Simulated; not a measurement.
# BNaS2, PBE: a self-consistent calculation at fixed positions

Program: an electronic-structure code (development build), plane waves with its own PAW datasets. The cell is a crystal's, with a point defect. It was generated, and needn't be a real material.

## Input

Lengths are in Å, energies in eV and positions fractional. Keys for the starting density, mixing and convergence are left out.

```yaml
crystal:
  lattice:
    - [3.707338, 0.005099, -0.012892]
    - [-1.849253, 3.229144, 0.000375]
    - [-1.873937, 1.06286, 6.257028]
  atoms:
    - { symbol: B, position: [0.991212, 0.029088, 0.990834] }
    - { symbol: Na, position: [0.328035, 0.725834, 0.743596] }
    - { symbol: S, position: [0.79434, 0.244093, 0.286374] }
    - { symbol: S, position: [0.441334, 0.446583, 0.497689] }
kpoints:
  mp_grid: { grid: [6, 6, 3], shift: [0.0, 0.5, 0.0] }
magnetization:
  spin_polarized: false
scf:
  occupations: { method: fermi_dirac }
  lower_state_search: "off"
hamiltonian:
  pseudopotentials: { kind: paw }
  xc: pbe
basis:
  ecutwfc: 420
```

## Result

- Free energy: -3441.7292 eV per cell, -860.4323 eV per atom (its zero depends on the PAW datasets)
- Energy extrapolated to zero smearing: -3441.6791 eV per cell
- Valence electrons: 24
- k-points at the start of the run: 54
- Spin: not polarised

Electrons near each atom are the smooth valence density's integral over a sphere (radii in Å: B 1.15, Na 1.40, S 1.32). The spheres may overlap, only waves up to 11 Å⁻¹ are summed, and the values aren't ionic charges.

| Atom | Electrons |
|---|---|
| B 1 | 2.03 |
| Na 2 | 8.55 |
| S 3 | 5.04 |
| S 4 | 5.25 |

Long-wave Fourier components of the smooth valence density, as the integral over the cell of the density times exp(-iG·r), in electrons:

| h k l | d, Å | Re | Im |
|---|---|---|---|
| 0 0 1 | 6.253 | -3.95 | 3.46 |
| 0 1 0 | 3.187 | -2.28 | 2.78 |
| 1 0 0 | 3.169 | -3.79 | -4.28 |
| 1 -1 -1 | 3.168 | 2.54 | 2.68 |
| 0 0 2 | 3.126 | -5.14 | 0.86 |
| 1 0 -1 | 3.053 | -4.64 | 4.53 |
| 0 1 1 | 3.052 | -5.37 | 0.01 |
| 1 -1 0 | 3.035 | -3.94 | 5.23 |
| 0 1 -1 | 2.666 | 10.8 | 1.54 |
| 1 -1 -2 | 2.655 | 9.49 | -3.82 |
| 1 0 1 | 2.644 | 10.4 | -2.78 |
| 1 0 -2 | 2.453 | 2.76 | 2.82 |
| 0 1 2 | 2.444 | 1.23 | -4.95 |
| 1 -1 1 | 2.435 | -3.55 | -3.38 |

This state isn't known to be the ground state.
